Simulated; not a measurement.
# Pb2Li4O8, a composed functional: a self-consistent calculation at fixed positions

Program: an electronic-structure code (development build), plane waves with its own PAW datasets. The cell is a known structure type with other elements put in, then strained and with its atoms displaced. It was generated, and needn't be a real material.

## Input

Lengths are in Å, energies in eV and positions fractional. Keys for the starting density, mixing and convergence are left out.

```yaml
crystal:
  lattice:
    - [6.039266, -0.099689, 0.092237]
    - [-2.898332, 6.008916, -0.062213]
    - [-1.66477, -1.582972, 4.929073]
  atoms:
    - { symbol: Pb, position: [0.747704, 0.859536, 0.144346] }
    - { symbol: Pb, position: [0.253878, 0.142213, 0.860271] }
    - { symbol: Li, position: [0.997942, 0.500776, 0.496732] }
    - { symbol: Li, position: [0.494598, 0.004381, 0.49889] }
    - { symbol: Li, position: [0.993036, 0.502143, 0.004351] }
    - { symbol: Li, position: [0.497032, 0.495547, 0.496036] }
    - { symbol: O, position: [0.598258, 0.284066, 0.348935] }
    - { symbol: O, position: [0.404813, 0.712024, 0.647522] }
    - { symbol: O, position: [0.335119, 0.501385, 0.108904] }
    - { symbol: O, position: [0.673126, 0.503196, 0.890258] }
    - { symbol: O, position: [0.161054, 0.846615, 0.167219] }
    - { symbol: O, position: [0.842402, 0.153184, 0.825841] }
    - { symbol: O, position: [0.131475, 0.279108, 0.48243] }
    - { symbol: O, position: [0.866048, 0.720978, 0.514935] }
kpoints:
  mp_grid: { grid: [4, 3, 4], shift: [0.0, 0.5, 0.5] }
magnetization:
  spin_polarized: false
scf:
  occupations: { method: fermi_dirac }
  lower_state_search: "off"
hamiltonian:
  pseudopotentials: { kind: paw }
  xc: { exchange: { rpbe: 0.71, rpw86: 0.29 }, correlation: pbe }
basis:
  ecutwfc: 420
```

## Result

- Free energy: -29256.7567 eV per cell, -2089.7683 eV per atom (its zero depends on the PAW datasets)
- Energy extrapolated to zero smearing: -29256.4869 eV per cell
- Valence electrons: 88
- k-points at the start of the run: 24
- Spin: not polarised

Electrons near each atom are the smooth valence density's integral over a sphere (radii in Å: Pb 1.40, Li 1.40, O 0.95). The spheres may overlap, only waves up to 11 Å⁻¹ are summed, and the values aren't ionic charges.

| Atom | Electrons |
|---|---|
| Pb 1 | 11.72 |
| Pb 2 | 11.72 |
| Li 3 | 3.38 |
| Li 4 | 3.24 |
| Li 5 | 3.60 |
| Li 6 | 3.92 |
| O 7 | 5.39 |
| O 8 | 5.37 |
| O 9 | 5.43 |
| O 10 | 5.44 |
| O 11 | 5.40 |
| O 12 | 5.39 |
| O 13 | 5.40 |
| O 14 | 5.41 |

Long-wave Fourier components of the smooth valence density, as its integral over the cell times exp(-iG·r), in electrons:

| h k l | d, Å | Re | Im |
|---|---|---|---|
| 0 1 0 | 5.663 | -0.15 | -0.03 |
| 1 -1 0 | 5.334 | 15.7 | -0.22 |
| 1 0 0 | 4.958 | -1.49 | 0.24 |
| 0 0 1 | 4.949 | 4.90 | -0.41 |
| 1 0 -1 | 4.502 | -4.87 | -0.34 |
| 0 1 -1 | 4.483 | -4.28 | 0.20 |
| 1 -1 -1 | 3.891 | 7.02 | -0.52 |
| 1 -1 1 | 3.412 | 5.56 | -0.31 |
| 1 -2 0 | 3.297 | 2.86 | -0.11 |
| 0 1 1 | 3.257 | 12.6 | 0.09 |
| 1 1 -1 | 3.245 | -13.3 | -0.25 |
| 1 1 0 | 3.035 | -2.99 | -0.18 |
| 1 0 1 | 2.966 | 4.23 | -0.04 |
| 2 -1 -1 | 2.896 | -25.5 | -0.47 |

This state isn't known to be the ground state.
